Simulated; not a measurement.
# Li4O8W2, a composed functional: a self-consistent calculation at fixed positions

Program: an electronic-structure code (development build), plane waves with its own PAW datasets. The cell is disordered. It was generated, and needn't be a real material.

## Input

Lengths are in Å, energies in eV and positions fractional. Keys for the starting density, mixing and convergence are left out.

```yaml
crystal:
  lattice:
    - [5.249543, 0.986441, 1.04231]
    - [-0.663275, 4.998802, -1.115533]
    - [-0.157917, -0.96636, 6.321327]
  atoms:
    - { symbol: Li, position: [0.189662, 0.61671, 0.809212] }
    - { symbol: Li, position: [0.989893, 0.144912, 0.009388] }
    - { symbol: Li, position: [0.125449, 0.281921, 0.408835] }
    - { symbol: Li, position: [0.371928, 0.716749, 0.426934] }
    - { symbol: O, position: [0.694178, 0.340718, 0.324552] }
    - { symbol: O, position: [0.565545, 0.504908, 0.614322] }
    - { symbol: O, position: [0.241821, 0.478168, 0.10832] }
    - { symbol: O, position: [0.597106, 0.029734, 0.632275] }
    - { symbol: O, position: [0.707804, 0.596828, 0.92124] }
    - { symbol: O, position: [0.849748, 0.659433, 0.67348] }
    - { symbol: O, position: [0.496213, 0.112238, 0.4104] }
    - { symbol: O, position: [0.006926, 0.946075, 0.642395] }
    - { symbol: W, position: [0.872021, 0.787085, 0.274274] }
    - { symbol: W, position: [0.490572, 0.047135, 0.018113] }
kpoints:
  mp_grid: { grid: [4, 4, 3], shift: [0.5, 0.5, 0.0] }
magnetization:
  spin_polarized: false
scf:
  occupations: { method: fermi_dirac }
  lower_state_search: "off"
hamiltonian:
  pseudopotentials: { kind: paw }
  xc:
    exchange: { pbe: { weight: 1.0, kappa: 1.203, mu: 0.2633 } }
    correlation: { pbe: { weight: 1.0, beta: 0.0605 } }
basis:
  ecutwfc: 420
```

## Result

- Free energy: -26308.8313 eV per cell, -1879.2022 eV per atom (its zero depends on the PAW datasets)
- Energy extrapolated to zero smearing: -26308.6656 eV per cell
- Valence electrons: 88
- k-points at the start of the run: 24
- Spin: not polarised

Electrons near each atom are the smooth valence density's integral over a sphere (radii in Å: Li 1.40, O 0.95, W 1.40). The spheres may overlap, only waves up to 11 Å⁻¹ are summed, and the values aren't ionic charges.

| Atom | Electrons |
|---|---|
| Li 1 | 2.71 |
| Li 2 | 2.91 |
| Li 3 | 2.68 |
| Li 4 | 2.94 |
| O 5 | 5.43 |
| O 6 | 5.40 |
| O 7 | 5.50 |
| O 8 | 5.42 |
| O 9 | 5.40 |
| O 10 | 5.39 |
| O 11 | 5.48 |
| O 12 | 5.45 |
| W 13 | 11.78 |
| W 14 | 11.81 |

Long-wave Fourier components of the smooth valence density, as its integral over the cell times exp(-iG·r), in electrons:

| h k l | d, Å | Re | Im |
|---|---|---|---|
| 0 0 1 | 5.907 | -3.09 | -4.71 |
| 1 0 0 | 5.379 | -9.30 | 15.9 |
| 0 1 0 | 4.815 | 4.96 | 6.64 |
| 0 1 -1 | 4.644 | 4.00 | -0.34 |
| 1 0 1 | 4.316 | -3.47 | -7.87 |
| 1 1 0 | 3.708 | -11.6 | 12.7 |
| 1 0 -1 | 3.707 | -0.06 | -5.26 |
| 1 -1 1 | 3.619 | -3.87 | 7.88 |
| 1 -1 0 | 3.478 | 2.57 | -12.5 |
| 1 1 -1 | 3.419 | -15.8 | -5.59 |
| 0 1 1 | 3.208 | -6.31 | -1.46 |
| 0 1 -2 | 3.058 | 3.17 | -8.18 |
| 0 0 2 | 2.954 | 1.75 | -5.35 |
| 1 1 1 | 2.920 | -1.13 | 1.08 |

This state isn't known to be the ground state.
